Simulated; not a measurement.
# Cl6Y4F2, r2SCAN: a self-consistent calculation at fixed positions

Program: an electronic-structure code (development build), plane waves with its own PAW datasets. The cell is a known structure type with other elements put in, then strained and with its atoms displaced. It was generated, and needn't be a real material.

## Input

Lengths are in Å, energies in eV and positions fractional. Keys for the starting density, mixing and convergence are left out.

```yaml
crystal:
  lattice:
    - [-0.047633, 3.773447, -0.109113]
    - [7.85873, -1.980902, 0.152369]
    - [-3.009322, 2.17424, -9.118092]
  atoms:
    - { symbol: Cl, position: [0.756616, 0.655474, 0.118741] }
    - { symbol: Cl, position: [0.229735, 0.329584, 0.886895] }
    - { symbol: Cl, position: [0.945607, 0.62469, 0.726148] }
    - { symbol: Cl, position: [0.067499, 0.36468, 0.26504] }
    - { symbol: Cl, position: [0.653283, 0.820418, 0.490744] }
    - { symbol: Cl, position: [0.347953, 0.184452, 0.510752] }
    - { symbol: "Y", position: [0.141989, 0.97725, 0.702365] }
    - { symbol: "Y", position: [0.870808, 0.025086, 0.291854] }
    - { symbol: F, position: [0.576183, 0.985683, 0.83209] }
    - { symbol: F, position: [0.463441, 0.006558, 0.167062] }
    - { symbol: "Y", position: [0.389895, 0.76388, 0.942712] }
    - { symbol: "Y", position: [0.594577, 0.220178, 0.053236] }
kpoints:
  mp_grid: { grid: [5, 3, 2], shift: [0.0, 0.5, 0.0] }
magnetization:
  spin_polarized: false
scf:
  occupations: { method: fermi_dirac }
  lower_state_search: "off"
hamiltonian:
  pseudopotentials: { kind: paw }
  xc: r2scan
basis:
  ecutwfc: 500
```

## Result

- Free energy: -23584.2595 eV per cell, -1965.3550 eV per atom (its zero depends on the PAW datasets)
- Energy extrapolated to zero smearing: -23584.1309 eV per cell
- Valence electrons: 100
- k-points at the start of the run: 16
- Spin: not polarised

Electrons near each atom are the smooth valence density's integral over a sphere (radii in Å: Cl 1.28, Y 1.40, F 0.96). The spheres may overlap, only waves up to 11 Å⁻¹ are summed, and the values aren't ionic charges.

| Atom | Electrons |
|---|---|
| Cl 1 | 6.28 |
| Cl 2 | 6.30 |
| Cl 3 | 6.27 |
| Cl 4 | 6.29 |
| Cl 5 | 6.29 |
| Cl 6 | 6.28 |
| Y 7 | 8.92 |
| Y 8 | 8.93 |
| F 9 | 6.83 |
| F 10 | 6.83 |
| Y 11 | 8.88 |
| Y 12 | 8.93 |

Long-wave Fourier components of the smooth valence density, as its integral over the cell times exp(-iG·r), in electrons:

| h k l | d, Å | Re | Im |
|---|---|---|---|
| 0 0 1 | 9.015 | 14.9 | 0.00 |
| 0 1 0 | 7.411 | 24.6 | -0.35 |
| 0 1 -1 | 6.932 | 6.05 | -0.10 |
| 0 1 1 | 4.987 | -13.0 | -0.41 |
| 0 1 -2 | 4.563 | -6.84 | -0.14 |
| 0 0 2 | 4.507 | -5.75 | -0.93 |
| 0 2 -1 | 3.900 | -4.43 | -0.88 |
| 0 2 0 | 3.705 | 1.25 | -1.12 |
| 1 -1 1 | 3.682 | -5.79 | 0.61 |
| 1 0 0 | 3.592 | -8.59 | 0.26 |
| 1 0 1 | 3.558 | -1.21 | 0.68 |
| 1 -1 0 | 3.493 | -4.18 | 1.58 |
| 0 2 -2 | 3.466 | -18.2 | 0.95 |
| 0 1 2 | 3.394 | -5.83 | -0.31 |

This state isn't known to be the ground state.
